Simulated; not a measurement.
# I2Zn2O8H2Si, a composed functional: a self-consistent calculation at fixed positions

Program: an electronic-structure code (development build), plane waves with its own PAW datasets. The cell is a crystal's, with a point defect. It was generated, and needn't be a real material.

## Input

Lengths are in Å, energies in eV and positions fractional. Keys for the starting density, mixing and convergence are left out.

```yaml
crystal:
  lattice:
    - [4.813854, -0.006228, -0.000106]
    - [2.414411, -5.797563, 0.000401]
    - [0.002306, 0.000509, -6.520138]
  atoms:
    - { symbol: I, position: [0.771169, 0.388451, 0.645914] }
    - { symbol: I, position: [0.158647, 0.616021, 0.144245] }
    - { symbol: Zn, position: [0.464234, 0.000776, 0.890957] }
    - { symbol: Zn, position: [0.457041, 0.99844, 0.398214] }
    - { symbol: O, position: [0.701725, 0.112075, 0.643478] }
    - { symbol: O, position: [0.811447, 0.88662, 0.150014] }
    - { symbol: O, position: [0.042533, 0.311101, 0.431551] }
    - { symbol: O, position: [0.352155, 0.690155, 0.927786] }
    - { symbol: O, position: [0.583062, 0.31542, 0.425668] }
    - { symbol: O, position: [0.890681, 0.68408, 0.933712] }
    - { symbol: O, position: [0.211326, 0.173788, 0.152929] }
    - { symbol: O, position: [0.380786, 0.828521, 0.652495] }
    - { symbol: H, position: [0.03561, 0.332916, 0.136107] }
    - { symbol: H, position: [0.362665, 0.67437, 0.640666] }
    - { symbol: Si, position: [0.008306, 0.730177, 0.591876] }
kpoints:
  mp_grid: { grid: [4, 3, 3], shift: [0.5, 0.5, 0.0] }
magnetization:
  spin_polarized: false
scf:
  occupations: { method: fermi_dirac }
  lower_state_search: "off"
hamiltonian:
  pseudopotentials: { kind: paw }
  xc: { exchange: { b88: 0.66, pbe: 0.34 }, correlation: pbe }
basis:
  ecutwfc: 420
```

## Result

- Free energy: -26894.9792 eV per cell, -1792.9986 eV per atom (its zero depends on the PAW datasets)
- Energy extrapolated to zero smearing: -26894.8787 eV per cell
- Valence electrons: 112
- k-points at the start of the run: 18
- Spin: not polarised

Electrons near each atom are the smooth valence density's integral over a sphere (radii in Å: I 1.40, Zn 1.40, O 0.95, H 0.66, Si 1.40). The spheres may overlap, only waves up to 11 Å⁻¹ are summed, and the values aren't ionic charges.

| Atom | Electrons |
|---|---|
| I 1 | 15.99 |
| I 2 | 16.02 |
| Zn 3 | 11.19 |
| Zn 4 | 11.24 |
| O 5 | 5.71 |
| O 6 | 5.69 |
| O 7 | 5.71 |
| O 8 | 5.74 |
| O 9 | 5.70 |
| O 10 | 5.77 |
| O 11 | 5.74 |
| O 12 | 5.84 |
| H 13 | 0.92 |
| H 14 | 1.07 |
| Si 15 | 3.06 |

Long-wave Fourier components of the smooth valence density, as its integral over the cell times exp(-iG·r), in electrons:

| h k l | d, Å | Re | Im |
|---|---|---|---|
| 0 0 1 | 6.520 | -2.77 | 1.71 |
| 0 1 0 | 5.794 | 3.60 | 2.99 |
| 1 1 0 | 4.450 | -11.0 | -0.48 |
| 1 0 0 | 4.441 | -8.86 | -2.16 |
| 0 1 -1 | 4.332 | -0.69 | 23.8 |
| 0 1 1 | 4.331 | 0.53 | 23.7 |
| 1 1 1 | 3.676 | 7.67 | 24.7 |
| 1 1 -1 | 3.675 | -24.8 | 3.99 |
| 1 0 1 | 3.671 | -9.15 | -25.3 |
| 1 0 -1 | 3.670 | 24.2 | -4.48 |
| 0 0 2 | 3.260 | 5.42 | -8.99 |
| 1 2 0 | 3.017 | -36.3 | -2.40 |
| 1 -1 0 | 3.009 | -35.4 | -3.64 |
| 0 2 0 | 2.897 | 2.15 | -0.28 |

This state isn't known to be the ground state.
